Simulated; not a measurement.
# Sr2Cr2O8, r2SCAN: a self-consistent calculation at fixed positions

Program: an electronic-structure code (development build), plane waves with its own PAW datasets. The cell matches entry 1547818 of the Crystallography Open Database, at 0.992 times its volume per atom.

## Input

Lengths are in Å, energies in eV and positions fractional. Keys for the starting density, mixing and convergence are left out.

```yaml
crystal:
  lattice:
    - [-2.47837649, 2.47837649, 5.90621552]
    - [2.47837649, -2.47837649, 5.90621552]
    - [2.47837649, 2.47837649, -5.90621552]
  atoms:
    - { symbol: Sr, position: [0.875, 0.625, 0.25] }
    - { symbol: Sr, position: [0.125, 0.375, 0.75] }
    - { symbol: Cr, position: [0.375, 0.125, 0.25] }
    - { symbol: Cr, position: [0.625, 0.875, 0.75] }
    - { symbol: O, position: [0.1577, 0.2824, 0.3499] }
    - { symbol: O, position: [0.7824, 0.9325, 0.1247] }
    - { symbol: O, position: [0.4325, 0.8078, 0.1501] }
    - { symbol: O, position: [0.3078, 0.6577, 0.3753] }
    - { symbol: O, position: [0.8423, 0.7176, 0.6501] }
    - { symbol: O, position: [0.2176, 0.0675, 0.8753] }
    - { symbol: O, position: [0.5675, 0.1922, 0.8499] }
    - { symbol: O, position: [0.6922, 0.3423, 0.6247] }
kpoints:
  mp_grid: { grid: [4, 4, 5], shift: [0.0, 0.0, 0.0] }
magnetization:
  spin_polarized: false
scf:
  occupations: { method: fermi_dirac, width: 0.0124 }
hamiltonian:
  pseudopotentials: { kind: paw }
  xc: r2scan
basis:
  ecutwfc: 500
```

## Result

- Free energy: -18432.9091 eV per cell, -1536.0758 eV per atom (its zero depends on the PAW datasets)
- Energy extrapolated to zero smearing: -18432.9091 eV per cell
- Valence electrons: 96
- k-points at the start of the run: 42
- Spin: not polarised

Electrons near each atom are the smooth valence density's integral over a sphere (radii in Å: Sr 1.40, Cr 1.40, O 0.95). The spheres may overlap, only waves up to 11 Å⁻¹ are summed, and the values aren't ionic charges.

| Atom | Electrons |
|---|---|
| Sr 1 | 8.20 |
| Sr 2 | 8.20 |
| Cr 3 | 16.69 |
| Cr 4 | 16.69 |
| O 5 | 5.76 |
| O 6 | 5.76 |
| O 7 | 5.76 |
| O 8 | 5.76 |
| O 9 | 5.76 |
| O 10 | 5.76 |
| O 11 | 5.76 |
| O 12 | 5.76 |

Long-wave Fourier components of the smooth valence density, as its integral over the cell times exp(-iG·r), in electrons:

| h k l | d, Å | Re | Im |
|---|---|---|---|
| 0 1 0 | 4.571 | 11.8 | 0.00 |
| 0 1 -1 | 4.571 | 11.8 | 0.00 |
| 1 0 0 | 4.571 | -11.8 | 0.00 |
| 1 0 -1 | 4.571 | 11.8 | 0.00 |
| 1 2 -2 | 3.083 | 14.2 | 0.00 |
| 1 2 -1 | 3.083 | -14.2 | 0.00 |
| 2 1 -2 | 3.083 | -14.2 | 0.00 |
| 2 1 -1 | 3.083 | -14.2 | 0.00 |
| 0 2 -1 | 3.014 | 28.7 | 0.00 |
| 1 1 0 | 3.014 | -28.7 | 0.00 |
| 1 1 -2 | 3.014 | 28.7 | 0.00 |
| 2 0 -1 | 3.014 | -28.7 | 0.00 |
| 2 2 -2 | 2.953 | -12.3 | 0.00 |
| 1 -1 1 | 2.478 | -5.47 | 0.00 |

This state isn't known to be the ground state.
